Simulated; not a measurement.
# B2Ru3Lu, r2SCAN: a self-consistent calculation at fixed positions

Program: an electronic-structure code (development build), plane waves with its own PAW datasets. The cell is a known structure type with other elements put in, at an estimated volume. It was generated, and needn't be a real material.

## Input

Lengths are in Å, energies in eV and positions fractional. Keys for the starting density, mixing and convergence are left out.

```yaml
crystal:
  lattice:
    - [5.436387, 0.0, 0.0]
    - [-2.718193, 4.70805, 0.0]
    - [0.0, 0.0, 3.053545]
  atoms:
    - { symbol: B, position: [0.3333, 0.6667, 0.0] }
    - { symbol: B, position: [0.6666, 0.3333, 0.0] }
    - { symbol: Ru, position: [0.5, 0.0, 0.5] }
    - { symbol: Ru, position: [0.5, 0.5, 0.5] }
    - { symbol: Ru, position: [0.0, 0.5, 0.5] }
    - { symbol: Lu, position: [0.0, 0.0, 0.0] }
kpoints:
  mp_grid: { grid: [4, 4, 6], shift: [0.0, 0.0, 0.0] }
magnetization:
  spin_polarized: false
scf:
  occupations: { method: fermi_dirac }
  lower_state_search: "off"
hamiltonian:
  pseudopotentials: { kind: paw }
  xc: r2scan
basis:
  ecutwfc: 500
```

## Result

- Free energy: -32732.0171 eV per cell, -5455.3362 eV per atom (its zero depends on the PAW datasets)
- Energy extrapolated to zero smearing: -32731.9493 eV per cell
- Valence electrons: 79
- k-points at the start of the run: 28
- Spin: not polarised

Electrons near each atom are the smooth valence density's integral over a sphere (radii in Å: B 1.15, Ru 1.40, Lu 1.40). The spheres may overlap, only waves up to 11 Å⁻¹ are summed, and the values aren't ionic charges.

| Atom | Electrons |
|---|---|
| B 1 | 3.15 |
| B 2 | 3.15 |
| Ru 3 | 15.56 |
| Ru 4 | 15.56 |
| Ru 5 | 15.56 |
| Lu 6 | 22.90 |

Long-wave Fourier components of the smooth valence density, as its integral over the cell times exp(-iG·r), in electrons:

| h k l | d, Å | Re | Im |
|---|---|---|---|
| 0 1 0 | 4.708 | 5.90 | 0.00 |
| 1 0 0 | 4.708 | 5.89 | 0.00 |
| 1 -1 0 | 4.708 | 5.89 | 0.00 |
| 0 0 1 | 3.054 | -9.29 | 0.00 |
| 1 1 0 | 2.718 | 9.52 | 0.00 |
| 1 -2 0 | 2.718 | 9.52 | 0.00 |
| 2 -1 0 | 2.718 | 9.52 | 0.00 |
| 0 1 1 | 2.562 | 22.7 | 0.00 |
| 0 1 -1 | 2.562 | 22.7 | 0.00 |
| 1 0 1 | 2.562 | 22.7 | 0.00 |
| 1 0 -1 | 2.562 | 22.7 | 0.00 |
| 1 -1 1 | 2.562 | 22.7 | 0.00 |
| 1 -1 -1 | 2.562 | 22.7 | 0.00 |
| 0 2 0 | 2.354 | 35.7 | 0.00 |

This state isn't known to be the ground state.
